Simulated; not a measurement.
# C8Ca4, PBE: a self-consistent calculation at fixed positions

Program: an electronic-structure code (development build), plane waves with its own PAW datasets. The cell matches entry 1540818 of the Crystallography Open Database, at 1.000 times its volume per atom.

## Input

Lengths are in Å, energies in eV and positions fractional. Keys for the starting density, mixing and convergence are left out.

```yaml
crystal:
  lattice:
    - [4.22033, 5.91999, 0.0]
    - [4.19967, -5.91999, 0.0]
    - [0.17186, 0.23337, -3.92933]
  atoms:
    - { symbol: C, position: [0.313, 0.061, 0.808] }
    - { symbol: C, position: [0.687, 0.939, 0.192] }
    - { symbol: Ca, position: [0.516, 0.234, 0.283] }
    - { symbol: Ca, position: [0.484, 0.766, 0.717] }
    - { symbol: Ca, position: [0.984, 0.766, 0.217] }
    - { symbol: Ca, position: [0.016, 0.234, 0.783] }
    - { symbol: C, position: [0.19, 0.942, 0.683] }
    - { symbol: C, position: [0.81, 0.058, 0.317] }
    - { symbol: C, position: [0.75, 0.43, 0.683] }
    - { symbol: C, position: [0.25, 0.57, 0.317] }
    - { symbol: C, position: [0.75, 0.57, 0.808] }
    - { symbol: C, position: [0.25, 0.43, 0.192] }
kpoints:
  mp_grid: { grid: [3, 3, 5], shift: [0.5, 0.0, 0.5] }
magnetization:
  spin_polarized: false
scf:
  occupations: { method: fermi_dirac }
  lower_state_search: "off"
hamiltonian:
  pseudopotentials: { kind: paw }
  xc: pbe
basis:
  ecutwfc: 420
```

## Result

- Free energy: -9270.6962 eV per cell, -772.5580 eV per atom (its zero depends on the PAW datasets)
- Energy extrapolated to zero smearing: -9270.6962 eV per cell
- Valence electrons: 72
- k-points at the start of the run: 23
- Spin: not polarised

Electrons near each atom are the smooth valence density's integral over a sphere (radii in Å: C 1.06, Ca 1.40). The spheres may overlap, only waves up to 11 Å⁻¹ are summed, and the values aren't ionic charges.

| Atom | Electrons |
|---|---|
| C 1 | 4.54 |
| C 2 | 4.54 |
| Ca 3 | 8.43 |
| Ca 4 | 8.43 |
| Ca 5 | 8.42 |
| Ca 6 | 8.42 |
| C 7 | 4.53 |
| C 8 | 4.53 |
| C 9 | 4.59 |
| C 10 | 4.59 |
| C 11 | 4.59 |
| C 12 | 4.59 |

Long-wave Fourier components of the smooth valence density, as its integral over the cell times exp(-iG·r), in electrons:

| h k l | d, Å | Re | Im |
|---|---|---|---|
| 0 1 0 | 6.856 | 3.80 | 0.00 |
| 1 0 0 | 6.851 | -0.14 | 0.00 |
| 1 1 0 | 4.206 | -0.17 | 0.00 |
| 0 0 1 | 3.929 | -0.65 | 0.00 |
| 1 -2 0 | 3.569 | 0.11 | 0.00 |
| 2 -1 0 | 3.567 | 7.49 | 0.00 |
| 1 0 1 | 3.516 | 4.90 | 0.00 |
| 0 2 0 | 3.428 | -9.77 | 0.00 |
| 2 0 0 | 3.425 | 5.46 | 0.00 |
| 0 1 1 | 3.411 | 0.05 | 0.00 |
| 0 1 -1 | 3.408 | -0.10 | 0.00 |
| 1 -1 1 | 3.365 | -1.34 | 0.00 |
| 1 0 -1 | 3.310 | 1.64 | 0.00 |
| 1 -1 -1 | 3.186 | 7.20 | 0.00 |

This state isn't known to be the ground state.
